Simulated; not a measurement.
# Co2Ti2, r2SCAN: a self-consistent calculation at fixed positions

Program: an electronic-structure code (development build), plane waves with its own PAW datasets. The cell is a known structure type with other elements put in, at an estimated volume. It was generated, and needn't be a real material.

## Input

Lengths are in Å, energies in eV and positions fractional. Keys for the starting density, mixing and convergence are left out.

```yaml
crystal:
  lattice:
    - [4.68263803, 0.0, 0.0]
    - [0.0, 4.26523237, 0.0]
    - [-0.34608197, 0.0, 2.90229269]
  atoms:
    - { symbol: Co, position: [0.193, 0.75, 0.0525] }
    - { symbol: Co, position: [0.807, 0.25, 0.9475] }
    - { symbol: Ti, position: [0.279, 0.25, 0.5274] }
    - { symbol: Ti, position: [0.721, 0.75, 0.4726] }
kpoints:
  mp_grid: { grid: [4, 4, 6], shift: [0.0, 0.0, 0.5] }
magnetization:
  spin_polarized: false
scf:
  occupations: { method: fermi_dirac }
  lower_state_search: "off"
hamiltonian:
  pseudopotentials: { kind: paw }
  xc: r2scan
basis:
  ecutwfc: 500
```

## Result

- Free energy: -15272.5017 eV per cell, -3818.1254 eV per atom (its zero depends on the PAW datasets)
- Energy extrapolated to zero smearing: -15272.4500 eV per cell
- Valence electrons: 58
- k-points at the start of the run: 36
- Spin: not polarised

Electrons near each atom are the smooth valence density's integral over a sphere (radii in Å: Co 1.39, Ti 1.40). The spheres may overlap, only waves up to 11 Å⁻¹ are summed, and the values aren't ionic charges.

| Atom | Electrons |
|---|---|
| Co 1 | 16.76 |
| Co 2 | 16.76 |
| Ti 3 | 10.96 |
| Ti 4 | 10.96 |

Long-wave Fourier components of the smooth valence density, as its integral over the cell times exp(-iG·r), in electrons:

| h k l | d, Å | Re | Im |
|---|---|---|---|
| 1 0 0 | 4.650 | 7.01 | 0.00 |
| 1 1 0 | 3.143 | 9.46 | 0.00 |
| 1 -1 0 | 3.143 | -9.46 | 0.00 |
| 0 0 1 | 2.902 | 9.61 | 0.00 |
| 1 0 -1 | 2.604 | 14.9 | 0.00 |
| 0 1 1 | 2.400 | 9.18 | 0.00 |
| 0 1 -1 | 2.400 | -9.18 | 0.00 |
| 1 0 1 | 2.341 | 4.50 | 0.00 |
| 2 0 0 | 2.325 | -26.8 | 0.00 |
| 1 1 -1 | 2.223 | 26.9 | 0.00 |
| 1 -1 -1 | 2.223 | -26.9 | 0.00 |
| 0 2 0 | 2.133 | -30.4 | 0.00 |
| 1 1 1 | 2.052 | 28.7 | 0.00 |
| 1 -1 1 | 2.052 | -28.7 | 0.00 |

This state isn't known to be the ground state.
